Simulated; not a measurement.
# SrSn2Au2, PBE: a self-consistent calculation at fixed positions

Program: an electronic-structure code (development build), plane waves with its own PAW datasets. The cell is a known structure type with other elements put in, at an estimated volume. It was generated, and needn't be a real material.

## Input

Lengths are in Å, energies in eV and positions fractional. Keys for the starting density, mixing and convergence are left out.

```yaml
crystal:
  lattice:
    - [2.05046, 3.5515, 0.0]
    - [-2.05046, 3.5515, 0.0]
    - [0.0, -2.367667, 8.690233]
  atoms:
    - { symbol: Sr, position: [0.0, 0.0, 0.0] }
    - { symbol: Sn, position: [0.2086, 0.2086, 0.6258] }
    - { symbol: Sn, position: [0.7914, 0.7914, 0.3742] }
    - { symbol: Au, position: [0.40736, 0.40736, 0.22208] }
    - { symbol: Au, position: [0.59264, 0.59264, 0.77792] }
kpoints:
  mp_grid: { grid: [5, 5, 2], shift: [0.5, 0.5, 0.0] }
magnetization:
  spin_polarized: false
scf:
  occupations: { method: fermi_dirac, width: 0.0726 }
  lower_state_search: "off"
hamiltonian:
  pseudopotentials: { kind: paw }
  xc: pbe
basis:
  ecutwfc: 420
```

## Result

- Free energy: -41892.5978 eV per cell, -8378.5196 eV per atom (its zero depends on the PAW datasets)
- Energy extrapolated to zero smearing: -41892.5761 eV per cell
- Valence electrons: 76
- k-points at the start of the run: 18
- Spin: not polarised

Electrons near each atom are the smooth valence density's integral over a sphere (radii in Å: Sr 1.40, Sn 1.40, Au 1.40). The spheres may overlap, only waves up to 11 Å⁻¹ are summed, and the values aren't ionic charges.

| Atom | Electrons |
|---|---|
| Sr 1 | 8.12 |
| Sn 2 | 12.25 |
| Sn 3 | 12.25 |
| Au 4 | 17.99 |
| Au 5 | 17.99 |

Long-wave Fourier components of the smooth valence density, as its integral over the cell times exp(-iG·r), in electrons:

| h k l | d, Å | Re | Im |
|---|---|---|---|
| 0 0 1 | 8.690 | -3.09 | 0.00 |
| 0 0 2 | 4.345 | -21.7 | 0.00 |
| 0 1 0 | 3.519 | -11.9 | 0.00 |
| 1 0 0 | 3.519 | -11.9 | 0.00 |
| 1 1 -1 | 3.519 | -11.9 | 0.00 |
| 1 1 0 | 3.427 | -0.03 | 0.00 |
| 0 1 -1 | 3.427 | -0.03 | 0.00 |
| 1 0 -1 | 3.427 | -0.03 | 0.00 |
| 0 1 1 | 3.119 | -3.34 | 0.00 |
| 1 0 1 | 3.119 | -3.34 | 0.00 |
| 1 1 -2 | 3.119 | -3.40 | 0.00 |
| 0 1 -2 | 2.935 | 42.2 | 0.00 |
| 1 0 -2 | 2.935 | 42.2 | 0.00 |
| 1 1 1 | 2.935 | 42.2 | 0.00 |

This state isn't known to be the ground state.
